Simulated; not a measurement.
# Au10Ag4, a composed functional: a self-consistent calculation at fixed positions

Program: an electronic-structure code (development build), plane waves with its own PAW datasets. The cell is a crystal's, with a point defect. It was generated, and needn't be a real material.

## Input

Lengths are in Å, energies in eV and positions fractional. Keys for the starting density, mixing and convergence are left out.

```yaml
crystal:
  lattice:
    - [9.602315, -0.015558, -0.015123]
    - [-0.006695, 4.159867, 0.008429]
    - [-0.901419, 0.015136, 6.598611]
  atoms:
    - { symbol: Au, position: [0.40745, 0.03572, 0.287835] }
    - { symbol: Ag, position: [0.922661, 0.480933, 0.266046] }
    - { symbol: Au, position: [0.49968, 0.557716, 0.031671] }
    - { symbol: Au, position: [0.575531, 0.035872, 0.724813] }
    - { symbol: Au, position: [0.147993, 0.503615, 0.12756] }
    - { symbol: Ag, position: [0.022867, 0.967572, 5.7e-05] }
    - { symbol: Au, position: [0.315596, 0.010715, 0.880314] }
    - { symbol: Au, position: [0.041817, 0.488471, 0.703826] }
    - { symbol: Au, position: [0.716222, 0.982944, 0.149172] }
    - { symbol: Ag, position: [0.654905, 0.528739, 0.368896] }
    - { symbol: Ag, position: [0.193937, 0.904219, 0.471055] }
    - { symbol: Au, position: [0.339905, 0.444135, 0.540056] }
    - { symbol: Au, position: [0.830475, 0.130554, 0.589756] }
    - { symbol: Au, position: [0.774353, 0.516249, 0.783665] }
kpoints:
  mp_grid: { grid: [2, 4, 3], shift: [0.0, 0.5, 0.5] }
magnetization:
  spin_polarized: false
scf:
  occupations: { method: fermi_dirac }
  lower_state_search: "off"
hamiltonian:
  pseudopotentials: { kind: paw }
  xc: { exchange: r2scan, correlation: pbe }
basis:
  ecutwfc: 500
```

## Result

- Free energy: -162025.7674 eV per cell, -11573.2691 eV per atom (its zero depends on the PAW datasets)
- Energy extrapolated to zero smearing: -162025.7037 eV per cell
- Valence electrons: 266
- k-points at the start of the run: 12
- Spin: not polarised

Electrons near each atom are the smooth valence density's integral over a sphere (radii in Å: Au 1.40, Ag 1.40). The spheres may overlap, only waves up to 11 Å⁻¹ are summed, and the values aren't ionic charges.

| Atom | Electrons |
|---|---|
| Au 1 | 17.91 |
| Ag 2 | 18.15 |
| Au 3 | 17.88 |
| Au 4 | 17.81 |
| Au 5 | 18.04 |
| Ag 6 | 18.24 |
| Au 7 | 17.81 |
| Au 8 | 17.89 |
| Au 9 | 17.86 |
| Ag 10 | 18.28 |
| Ag 11 | 18.30 |
| Au 12 | 17.99 |
| Au 13 | 18.34 |
| Au 14 | 18.24 |

Long-wave Fourier components of the smooth valence density, as its integral over the cell times exp(-iG·r), in electrons:

| h k l | d, Å | Re | Im |
|---|---|---|---|
| 1 0 0 | 9.512 | -0.09 | 2.47 |
| 0 0 1 | 6.597 | -1.00 | -4.12 |
| 1 0 -1 | 5.806 | 6.36 | -5.22 |
| 1 0 1 | 5.104 | -0.15 | 3.16 |
| 2 0 0 | 4.756 | -8.33 | -0.62 |
| 0 1 0 | 4.160 | -6.22 | -3.12 |
| 2 0 -1 | 4.136 | 32.7 | -10.5 |
| 1 -1 0 | 3.815 | -25.4 | -12.2 |
| 1 1 0 | 3.808 | -9.97 | -11.6 |
| 2 0 1 | 3.629 | 22.8 | -14.7 |
| 0 1 1 | 3.525 | 20.1 | 21.5 |
| 0 1 -1 | 3.512 | -0.95 | 4.31 |
| 1 -1 -1 | 3.390 | 13.9 | 13.5 |
| 1 1 -1 | 3.373 | -4.40 | -0.16 |

This state isn't known to be the ground state.
